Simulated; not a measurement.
# TmCu5, PBE: a self-consistent calculation at fixed positions

Program: an electronic-structure code (development build), plane waves with its own PAW datasets. The cell is disordered. It was generated, and needn't be a real material.

## Input

Lengths are in Å, energies in eV and positions fractional. Keys for the starting density, mixing and convergence are left out.

```yaml
crystal:
  lattice:
    - [4.394349, -0.221591, 0.140969]
    - [0.73069, 4.470803, 0.051874]
    - [-0.413533, 0.422422, 4.058395]
  atoms:
    - { symbol: Tm, position: [0.314977, 0.692213, 0.577174] }
    - { symbol: Cu, position: [0.923408, 0.181221, 0.378503] }
    - { symbol: Cu, position: [0.552713, 0.143302, 0.723245] }
    - { symbol: Cu, position: [0.88235, 0.458887, 0.837337] }
    - { symbol: Cu, position: [0.363345, 0.291754, 0.177424] }
    - { symbol: Cu, position: [0.785748, 0.73808, 0.247112] }
kpoints:
  mp_grid: { grid: [4, 4, 5], shift: [0.5, 0.5, 0.0] }
magnetization:
  spin_polarized: false
scf:
  occupations: { method: fermi_dirac }
  lower_state_search: "off"
hamiltonian:
  pseudopotentials: { kind: paw }
  xc: pbe
basis:
  ecutwfc: 420
```

## Result

- Free energy: -46034.5018 eV per cell, -7672.4170 eV per atom (its zero depends on the PAW datasets)
- Energy extrapolated to zero smearing: -46034.2901 eV per cell
- Valence electrons: 118
- k-points at the start of the run: 40
- Spin: not polarised

Electrons near each atom are the smooth valence density's integral over a sphere (radii in Å: Tm 1.40, Cu 1.40). The spheres may overlap, only waves up to 11 Å⁻¹ are summed, and the values aren't ionic charges.

| Atom | Electrons |
|---|---|
| Tm 1 | 21.35 |
| Cu 2 | 19.08 |
| Cu 3 | 19.10 |
| Cu 4 | 19.07 |
| Cu 5 | 18.99 |
| Cu 6 | 18.89 |

Long-wave Fourier components of the smooth valence density, as its integral over the cell times exp(-iG·r), in electrons:

| h k l | d, Å | Re | Im |
|---|---|---|---|
| 0 1 0 | 4.477 | -11.1 | -14.3 |
| 1 0 0 | 4.359 | -3.28 | 10.6 |
| 0 0 1 | 4.067 | -14.7 | -3.66 |
| 1 1 0 | 3.328 | -8.22 | 6.40 |
| 0 1 1 | 3.183 | -9.94 | -15.4 |
| 1 0 -1 | 3.110 | -2.67 | 19.0 |
| 1 -1 0 | 2.951 | -9.96 | 0.28 |
| 0 1 -1 | 2.863 | -10.1 | -3.85 |
| 1 0 1 | 2.854 | 2.55 | -3.28 |
| 1 1 1 | 2.593 | -23.3 | 12.2 |
| 1 1 -1 | 2.559 | -30.6 | -5.33 |
| 1 -1 -1 | 2.549 | 2.88 | 26.0 |
| 1 -1 1 | 2.255 | 17.2 | -66.5 |
| 0 2 0 | 2.238 | -32.5 | -19.5 |

This state isn't known to be the ground state.
